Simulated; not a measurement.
# NiCl2, BLYP: a self-consistent calculation at fixed positions

Program: an electronic-structure code (development build), plane waves with its own PAW datasets. The cell is strained, with displaced atoms. It was generated, and needn't be a real material.

## Input

Lengths are in Å, energies in eV and positions fractional. Keys for the starting density, mixing and convergence are left out.

```yaml
crystal:
  lattice:
    - [3.547007, -0.000108, 0.02627]
    - [-1.773597, 3.011577, -0.000515]
    - [0.043808, -1.983413, 5.831959]
  atoms:
    - { symbol: Ni, position: [0.004048, 0.985038, 0.997086] }
    - { symbol: Cl, position: [0.281306, 0.531373, 0.756403] }
    - { symbol: Cl, position: [0.705869, 0.468336, 0.218306] }
kpoints:
  mp_grid: { grid: [6, 6, 3], shift: [0.0, 0.0, 0.5] }
magnetization:
  spin_polarized: false
scf:
  occupations: { method: fermi_dirac }
  lower_state_search: "off"
hamiltonian:
  pseudopotentials: { kind: paw }
  xc: blyp
basis:
  ecutwfc: 420
```

## Result

- Free energy: -8018.7935 eV per cell, -2672.9312 eV per atom (its zero depends on the PAW datasets)
- Energy extrapolated to zero smearing: -8018.6839 eV per cell
- Valence electrons: 32
- k-points at the start of the run: 56
- Spin: not polarised

Electrons near each atom are the smooth valence density's integral over a sphere (radii in Å: Ni 1.38, Cl 1.28). The spheres may overlap, only waves up to 11 Å⁻¹ are summed, and the values aren't ionic charges.

| Atom | Electrons |
|---|---|
| Ni 1 | 17.35 |
| Cl 2 | 6.18 |
| Cl 3 | 6.22 |

Long-wave Fourier components of the smooth valence density, as its integral over the cell times exp(-iG·r), in electrons:

| h k l | d, Å | Re | Im |
|---|---|---|---|
| 0 0 1 | 5.840 | 17.8 | 0.43 |
| 1 0 0 | 3.019 | 11.9 | -0.41 |
| 1 -1 0 | 3.006 | 13.7 | -1.60 |
| 0 1 -1 | 2.964 | 13.9 | 0.97 |
| 0 0 2 | 2.920 | 6.98 | -0.54 |
| 1 -1 1 | 2.893 | 6.75 | -2.14 |
| 1 0 -1 | 2.870 | 6.74 | -0.33 |
| 0 1 0 | 2.855 | 6.81 | 1.24 |
| 1 0 1 | 2.526 | 17.2 | 0.48 |
| 1 -1 -1 | 2.496 | 17.2 | -1.89 |
| 0 1 -2 | 2.472 | 17.1 | -0.06 |
| 1 -1 2 | 2.313 | 10.4 | -1.24 |
| 0 1 1 | 2.293 | 10.2 | 1.20 |
| 1 0 -2 | 2.284 | 11.5 | -0.71 |

This state isn't known to be the ground state.
